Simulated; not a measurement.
# Pd8In4Dy4, PBE: a self-consistent calculation at fixed positions

Program: an electronic-structure code (development build), plane waves with its own PAW datasets. The cell is strained, with displaced atoms. It was generated, and needn't be a real material.

## Input

Lengths are in Å, energies in eV and positions fractional. Keys for the starting density, mixing and convergence are left out.

```yaml
crystal:
  lattice:
    - [-3.366776, -0.006184, 3.372482]
    - [3.359851, -6.734934, 3.377925]
    - [3.358626, 6.721341, 3.351964]
  atoms:
    - { symbol: Pd, position: [0.00111, 0.115056, 0.379487] }
    - { symbol: Pd, position: [0.995625, 0.624964, 0.879683] }
    - { symbol: Pd, position: [0.490486, 0.12062, 0.868723] }
    - { symbol: Pd, position: [0.474271, 0.619252, 0.370136] }
    - { symbol: Pd, position: [0.998474, 0.377159, 0.120093] }
    - { symbol: Pd, position: [0.002935, 0.867149, 0.61894] }
    - { symbol: Pd, position: [0.492355, 0.365193, 0.620172] }
    - { symbol: Pd, position: [0.51357, 0.875103, 0.127593] }
    - { symbol: In, position: [0.984148, 0.001732, 0.01046] }
    - { symbol: In, position: [0.010371, 0.504167, 0.507194] }
    - { symbol: In, position: [0.493032, 0.992672, 0.493123] }
    - { symbol: In, position: [0.500136, 0.500298, 0.010363] }
    - { symbol: Dy, position: [0.980265, 0.245604, 0.752554] }
    - { symbol: Dy, position: [0.0073, 0.745938, 0.256308] }
    - { symbol: Dy, position: [0.501749, 0.257776, 0.250608] }
    - { symbol: Dy, position: [0.492757, 0.744707, 0.7397] }
kpoints:
  mp_grid: { grid: [4, 3, 3], shift: [0.5, 0.5, 0.0] }
magnetization:
  spin_polarized: false
scf:
  occupations: { method: fermi_dirac }
  lower_state_search: "off"
hamiltonian:
  pseudopotentials: { kind: paw }
  xc: pbe
basis:
  ecutwfc: 420
```

## Result

- Free energy: -120592.5321 eV per cell, -7537.0333 eV per atom (its zero depends on the PAW datasets)
- Energy extrapolated to zero smearing: -120590.8908 eV per cell
- Valence electrons: 276
- k-points at the start of the run: 18
- Spin: not polarised

Electrons near each atom are the smooth valence density's integral over a sphere (radii in Å: Pd 1.40, In 1.40, Dy 1.40). The spheres may overlap, only waves up to 11 Å⁻¹ are summed, and the values aren't ionic charges.

| Atom | Electrons |
|---|---|
| Pd 1 | 17.31 |
| Pd 2 | 17.29 |
| Pd 3 | 17.29 |
| Pd 4 | 17.38 |
| Pd 5 | 17.33 |
| Pd 6 | 17.33 |
| Pd 7 | 17.30 |
| Pd 8 | 17.30 |
| In 9 | 11.51 |
| In 10 | 11.54 |
| In 11 | 11.56 |
| In 12 | 11.54 |
| Dy 13 | 18.01 |
| Dy 14 | 18.05 |
| Dy 15 | 18.00 |
| Dy 16 | 17.99 |

Long-wave Fourier components of the smooth valence density, as its integral over the cell times exp(-iG·r), in electrons:

| h k l | d, Å | Re | Im |
|---|---|---|---|
| 0 1 0 | 7.776 | -0.86 | 1.43 |
| 0 0 1 | 7.755 | -2.44 | -2.11 |
| 0 1 -1 | 6.728 | -3.37 | -3.28 |
| 1 0 0 | 4.765 | 0.11 | -1.97 |
| 0 1 1 | 4.755 | 0.05 | -1.03 |
| 1 1 0 | 4.068 | 3.61 | 4.84 |
| 0 2 -1 | 4.061 | -0.87 | 4.05 |
| 1 0 -1 | 4.060 | 2.47 | 4.11 |
| 1 0 1 | 4.060 | -0.37 | 5.96 |
| 1 -1 0 | 4.058 | -2.46 | 1.06 |
| 0 1 -2 | 4.052 | -0.55 | -2.00 |
| 1 1 -1 | 3.893 | -27.9 | -0.34 |
| 0 2 0 | 3.888 | -21.7 | -0.99 |
| 1 -1 1 | 3.884 | -19.9 | -1.59 |

This state isn't known to be the ground state.
